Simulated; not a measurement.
# Cs4Pd2C4, r2SCAN: a self-consistent calculation at fixed positions

Program: an electronic-structure code (development build), plane waves with its own PAW datasets. The cell is a slab in vacuum. It was generated, and needn't be a real material.

## Input

Lengths are in Å, energies in eV and positions fractional. Keys for the starting density, mixing and convergence are left out.

```yaml
crystal:
  lattice:
    - [5.303559, 0.0, 0.0]
    - [-0.161983, -5.532472, 0.0]
    - [0.0, 0.0, 20.204623]
  atoms:
    - { symbol: Cs, position: [0.26879, 0.415757, 0.040603] }
    - { symbol: Cs, position: [0.278133, 0.897972, 0.283145] }
    - { symbol: Cs, position: [0.719719, 0.923554, 0.120377] }
    - { symbol: Cs, position: [0.722073, 0.401151, 0.365423] }
    - { symbol: Pd, position: [0.982241, 0.400405, 0.200515] }
    - { symbol: Pd, position: [0.001174, 0.903688, 0.444462] }
    - { symbol: C, position: [0.383242, 0.415297, 0.203713] }
    - { symbol: C, position: [0.377589, 0.898026, 0.449807] }
    - { symbol: C, position: [0.613382, 0.396276, 0.198378] }
    - { symbol: C, position: [0.621398, 0.899252, 0.445337] }
kpoints:
  mp_grid: { grid: [4, 3, 1], shift: [0.5, 0.0, 0.0] }
magnetization:
  spin_polarized: false
scf:
  occupations: { method: fermi_dirac }
  lower_state_search: "off"
hamiltonian:
  pseudopotentials: { kind: paw }
  xc: r2scan
basis:
  ecutwfc: 500
```

## Result

- Free energy: -37718.9514 eV per cell, -3771.8951 eV per atom (its zero depends on the PAW datasets)
- Energy extrapolated to zero smearing: -37718.8422 eV per cell
- Valence electrons: 88
- k-points at the start of the run: 6
- Spin: not polarised

Electrons near each atom are the smooth valence density's integral over a sphere (radii in Å: Cs 1.40, Pd 1.40, C 1.06). The spheres may overlap, only waves up to 11 Å⁻¹ are summed, and the values aren't ionic charges.

| Atom | Electrons |
|---|---|
| Cs 1 | 6.67 |
| Cs 2 | 6.69 |
| Cs 3 | 6.69 |
| Cs 4 | 6.69 |
| Pd 5 | 17.53 |
| Pd 6 | 17.43 |
| C 7 | 4.30 |
| C 8 | 4.13 |
| C 9 | 4.39 |
| C 10 | 4.15 |

Long-wave Fourier components of the smooth valence density, as its integral over the cell times exp(-iG·r), in electrons:

| h k l | d, Å | Re | Im |
|---|---|---|---|
| 0 0 1 | 20.205 | -9.44 | -56.4 |
| 0 0 2 | 10.102 | -1.88 | 0.45 |
| 0 0 3 | 6.735 | -21.2 | -14.5 |
| 0 1 0 | 5.532 | 0.04 | -0.21 |
| 0 1 1 | 5.336 | -27.8 | -7.47 |
| 0 1 -1 | 5.336 | -15.7 | -23.5 |
| 1 0 0 | 5.301 | 17.0 | 1.50 |
| 1 0 1 | 5.128 | -4.52 | -14.1 |
| 1 0 -1 | 5.128 | -9.99 | 7.40 |
| 0 0 4 | 5.051 | 6.91 | 31.3 |
| 0 1 2 | 4.853 | 8.56 | 31.5 |
| 0 1 -2 | 4.853 | 33.1 | -1.43 |
| 1 0 2 | 4.694 | 0.55 | -0.62 |
| 1 0 -2 | 4.694 | -0.54 | -2.47 |

This state isn't known to be the ground state.
